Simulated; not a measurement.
# Cu2Si2Dy2, PBE: a self-consistent calculation at fixed positions

Program: an electronic-structure code (development build), plane waves with its own PAW datasets. The cell is strained, with displaced atoms. It was generated, and needn't be a real material.

## Input

Lengths are in Å, energies in eV and positions fractional. Keys for the starting density, mixing and convergence are left out.

```yaml
crystal:
  lattice:
    - [2.028827, 3.488306, -5.8e-05]
    - [-1.965408, 3.451691, -0.012736]
    - [0.022677, -0.013213, 7.321513]
  atoms:
    - { symbol: Cu, position: [0.327659, 0.305479, 0.260358] }
    - { symbol: Cu, position: [0.671378, 0.703746, 0.739012] }
    - { symbol: Si, position: [0.348099, 0.336921, 0.761081] }
    - { symbol: Si, position: [0.566006, 0.684009, 0.255278] }
    - { symbol: Dy, position: [0.992404, 0.988477, 0.027184] }
    - { symbol: Dy, position: [0.025908, 0.010751, 0.515988] }
kpoints:
  mp_grid: { grid: [5, 5, 3], shift: [0.0, 0.5, 0.0] }
magnetization:
  spin_polarized: false
scf:
  occupations: { method: fermi_dirac }
  lower_state_search: "off"
hamiltonian:
  pseudopotentials: { kind: paw }
  xc: pbe
basis:
  ecutwfc: 420
```

## Result

- Free energy: -35727.6593 eV per cell, -5954.6099 eV per atom (its zero depends on the PAW datasets)
- Energy extrapolated to zero smearing: -35726.9154 eV per cell
- Valence electrons: 86
- k-points at the start of the run: 38
- Spin: not polarised

Electrons near each atom are the smooth valence density's integral over a sphere (radii in Å: Cu 1.40, Si 1.40, Dy 1.40). The spheres may overlap, only waves up to 11 Å⁻¹ are summed, and the values aren't ionic charges.

| Atom | Electrons |
|---|---|
| Cu 1 | 19.08 |
| Cu 2 | 18.98 |
| Si 3 | 3.70 |
| Si 4 | 3.94 |
| Dy 5 | 18.03 |
| Dy 6 | 18.06 |

Long-wave Fourier components of the smooth valence density, as its integral over the cell times exp(-iG·r), in electrons:

| h k l | d, Å | Re | Im |
|---|---|---|---|
| 0 0 1 | 7.321 | -2.48 | -1.28 |
| 0 0 2 | 3.661 | -7.11 | -7.50 |
| 1 0 0 | 3.489 | 10.7 | -2.37 |
| 1 1 0 | 3.470 | 5.50 | -1.13 |
| 0 1 0 | 3.434 | 16.6 | 0.47 |
| 1 0 1 | 3.154 | -23.4 | 2.05 |
| 1 0 -1 | 3.145 | 25.3 | 3.13 |
| 1 1 -1 | 3.140 | -18.1 | 6.69 |
| 1 1 1 | 3.131 | 21.0 | 2.61 |
| 0 1 -1 | 3.118 | 26.0 | 1.86 |
| 0 1 1 | 3.100 | -25.1 | 1.37 |
| 1 0 2 | 2.530 | 37.4 | -6.83 |
| 1 1 -2 | 2.523 | 41.8 | 4.05 |
| 1 0 -2 | 2.521 | 31.2 | 4.93 |

This state isn't known to be the ground state.
